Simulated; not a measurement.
# Hg2Na6S4, r2SCAN: a self-consistent calculation at fixed positions

Program: an electronic-structure code (development build), plane waves with its own PAW datasets. The cell is a known structure type with other elements put in, at an estimated volume, with no exact symmetry. It was generated, and needn't be a real material.

## Input

Lengths are in Å, energies in eV and positions fractional. Keys for the starting density, mixing and convergence are left out.

```yaml
crystal:
  lattice:
    - [-0.02175773, 0.0212042, 6.98940699]
    - [6.4865142, 0.0070271, -0.0201291]
    - [3.26106415, 6.36773692, -3.48542578]
  atoms:
    - { symbol: Hg, position: [0.005378, 0.006506, 0.995929] }
    - { symbol: Hg, position: [0.505196, 0.02011, 0.993515] }
    - { symbol: Na, position: [0.270732, 0.52021, 0.986545] }
    - { symbol: Na, position: [0.782928, 0.502262, 0.004435] }
    - { symbol: S, position: [0.110069, 0.155061, 0.243247] }
    - { symbol: S, position: [0.849736, 0.83336, 0.746236] }
    - { symbol: S, position: [0.364151, 0.391257, 0.735275] }
    - { symbol: S, position: [0.657236, 0.579472, 0.256927] }
    - { symbol: Na, position: [0.45923, 0.788251, 0.434312] }
    - { symbol: Na, position: [0.982827, 0.238652, 0.508994] }
    - { symbol: Na, position: [0.556134, 0.205466, 0.539383] }
    - { symbol: Na, position: [0.955089, 0.769038, 0.48153] }
kpoints:
  mp_grid: { grid: [3, 3, 3], shift: [0.0, 0.0, 0.0] }
magnetization:
  spin_polarized: false
scf:
  occupations: { method: fermi_dirac }
  lower_state_search: "off"
hamiltonian:
  pseudopotentials: { kind: paw }
  xc: r2scan
basis:
  ecutwfc: 500
```

## Result

- Free energy: -40219.6667 eV per cell, -3351.6389 eV per atom (its zero depends on the PAW datasets)
- Energy extrapolated to zero smearing: -40219.5791 eV per cell
- Valence electrons: 118
- k-points at the start of the run: 14
- Spin: not polarised

Electrons near each atom are the smooth valence density's integral over a sphere (radii in Å: Hg 1.40, Na 1.40, S 1.32). The spheres may overlap, only waves up to 11 Å⁻¹ are summed, and the values aren't ionic charges.

| Atom | Electrons |
|---|---|
| Hg 1 | 18.66 |
| Hg 2 | 18.69 |
| Na 3 | 8.27 |
| Na 4 | 8.42 |
| S 5 | 5.39 |
| S 6 | 5.39 |
| S 7 | 5.42 |
| S 8 | 5.34 |
| Na 9 | 8.26 |
| Na 10 | 8.34 |
| Na 11 | 8.30 |
| Na 12 | 8.29 |

Long-wave Fourier components of the smooth valence density, as its integral over the cell times exp(-iG·r), in electrons:

| h k l | d, Å | Re | Im |
|---|---|---|---|
| 0 0 1 | 6.375 | 19.6 | -0.20 |
| 1 0 0 | 6.144 | 1.78 | 5.10 |
| 1 0 -1 | 6.113 | -0.37 | -3.12 |
| 0 1 1 | 5.786 | 17.3 | -0.81 |
| 0 1 0 | 5.776 | 21.2 | -2.28 |
| 1 -1 -1 | 4.769 | 2.18 | -2.54 |
| 1 1 0 | 4.740 | -0.54 | 0.83 |
| 1 -1 0 | 3.823 | 8.01 | -0.53 |
| 1 -1 -2 | 3.814 | -12.9 | 0.11 |
| 1 1 1 | 3.814 | -19.3 | -0.77 |
| 1 1 -1 | 3.793 | 18.6 | 1.41 |
| 1 0 1 | 3.641 | -0.05 | -4.23 |
| 1 0 -2 | 3.622 | 0.25 | 4.38 |
| 0 1 2 | 3.558 | 8.95 | -1.06 |

This state isn't known to be the ground state.
